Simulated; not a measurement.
# Br2, PBE: a self-consistent calculation at fixed positions

Program: an electronic-structure code (development build), plane waves with its own PAW datasets. The cell is disordered. It was generated, and needn't be a real material.

## Input

Lengths are in Å, energies in eV and positions fractional. Keys for the starting density, mixing and convergence are left out.

```yaml
crystal:
  lattice:
    - [4.95346, -0.424124, 0.708297]
    - [0.454953, 3.874532, -0.03659]
    - [0.381945, 0.138968, 4.563787]
  atoms:
    - { symbol: Br, position: [0.963246, 0.216698, 0.217951] }
    - { symbol: Br, position: [0.548758, 0.740737, 0.829778] }
kpoints:
  mp_grid: { grid: [4, 5, 4], shift: [0.5, 0.0, 0.5] }
magnetization:
  spin_polarized: false
scf:
  occupations: { method: fermi_dirac }
  lower_state_search: "off"
hamiltonian:
  pseudopotentials: { kind: paw }
  xc: pbe
basis:
  ecutwfc: 420
```

## Result

- Free energy: -5564.7598 eV per cell, -2782.3799 eV per atom (its zero depends on the PAW datasets)
- Energy extrapolated to zero smearing: -5564.6528 eV per cell
- Valence electrons: 14
- k-points at the start of the run: 40
- Spin: not polarised

Electrons near each atom are the smooth valence density's integral over a sphere (radii in Å: Br 1.40). The spheres may overlap, only waves up to 11 Å⁻¹ are summed, and the values aren't ionic charges.

| Atom | Electrons |
|---|---|
| Br 1 | 5.69 |
| Br 2 | 5.69 |

Long-wave Fourier components of the smooth valence density, as its integral over the cell times exp(-iG·r), in electrons:

| h k l | d, Å | Re | Im |
|---|---|---|---|
| 1 0 0 | 4.897 | 0.10 | 2.61 |
| 0 0 1 | 4.468 | 3.12 | -0.47 |
| 0 1 0 | 3.898 | 0.60 | 0.08 |
| 1 0 1 | 3.734 | -1.16 | -6.08 |
| 1 1 0 | 3.086 | 0.52 | -5.43 |
| 1 -1 0 | 3.015 | 0.94 | 5.40 |
| 1 0 -1 | 2.990 | -0.61 | 5.45 |
| 0 1 1 | 2.974 | -4.91 | 0.08 |
| 0 1 -1 | 2.902 | 4.76 | 1.39 |
| 1 1 1 | 2.750 | -0.16 | -2.92 |
| 1 -1 1 | 2.646 | 0.68 | 2.05 |
| 2 0 0 | 2.449 | 2.94 | -0.22 |
| 2 0 1 | 2.378 | 2.33 | -0.53 |
| 1 -1 -1 | 2.375 | 0.01 | 0.49 |

This state isn't known to be the ground state.
